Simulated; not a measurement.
# Zr2Cr4, a composed functional: a self-consistent calculation at fixed positions

Program: an electronic-structure code (development build), plane waves with its own PAW datasets. The cell is strained, with displaced atoms. It was generated, and needn't be a real material.

## Input

Lengths are in Å, energies in eV and positions fractional. Keys for the starting density, mixing and convergence are left out.

```yaml
crystal:
  lattice:
    - [-0.035547, 3.624658, 3.613055]
    - [3.642343, -0.011262, 3.58877]
    - [3.567765, 3.525795, 0.063316]
  atoms:
    - { symbol: Zr, position: [0.014844, 0.986943, 0.003851] }
    - { symbol: Zr, position: [0.251466, 0.248948, 0.260097] }
    - { symbol: Cr, position: [0.642783, 0.61115, 0.627834] }
    - { symbol: Cr, position: [0.119166, 0.600646, 0.632253] }
    - { symbol: Cr, position: [0.619336, 0.639842, 0.116175] }
    - { symbol: Cr, position: [0.634902, 0.120587, 0.605756] }
kpoints:
  mp_grid: { grid: [3, 3, 3], shift: [0, 0, 0] }
magnetization:
  spin_polarized: false
scf:
  occupations: { method: fermi_dirac }
hamiltonian:
  pseudopotentials: { kind: paw }
  xc:
    exchange: pbe
    correlation: pbe
    exx: { coeff: 0.202, omega: 0.233 }
basis:
  ecutwfc: 420
```

## Result

The hybrid ran on the mesh above. Its free energy and density were then corrected to a 4×4×5 mesh, by adding the change that a PBE run showed between the two meshes.

- Free energy: -21874.7470 eV per cell, -3645.7912 eV per atom (its zero depends on the PAW datasets)
- Valence electrons: 80
- k-points at the start of the run: 14
- Spin: not polarised

Electrons near each atom are the smooth valence density's integral over a sphere (radii in Å: Zr 1.40, Cr 1.40). The spheres may overlap, only waves up to 11 Å⁻¹ are summed, and the values aren't ionic charges.

| Atom | Electrons |
|---|---|
| Zr 1 | 10.10 |
| Zr 2 | 10.09 |
| Cr 3 | 13.71 |
| Cr 4 | 13.70 |
| Cr 5 | 13.72 |
| Cr 6 | 13.68 |

Long-wave Fourier components of the smooth valence density, as the integral over the cell of the density times exp(-iG·r), in electrons:

| h k l | d, Å | Re | Im |
|---|---|---|---|
| 1 0 0 | 4.207 | -6.45 | 8.37 |
| 0 1 0 | 4.168 | -8.56 | 7.35 |
| 1 1 1 | 4.152 | -5.00 | -10.2 |
| 0 0 1 | 4.055 | -8.24 | 7.52 |
| 0 1 1 | 3.621 | 0.71 | 0.79 |
| 1 0 1 | 3.579 | -1.64 | -0.26 |
| 1 1 0 | 3.568 | -2.49 | -0.23 |
| 1 -1 0 | 2.586 | 9.47 | 0.20 |
| 2 1 1 | 2.559 | 9.70 | -0.70 |
| 1 2 1 | 2.556 | 9.17 | 0.29 |
| 1 0 -1 | 2.527 | 9.20 | -2.83 |
| 1 1 2 | 2.507 | 9.01 | 1.67 |
| 0 1 -1 | 2.496 | 9.05 | 5.19 |
| 0 2 1 | 2.199 | 10.1 | 17.8 |

This state isn't known to be the ground state. Spin polarisation was switched off, and a magnetic state may lie much lower.
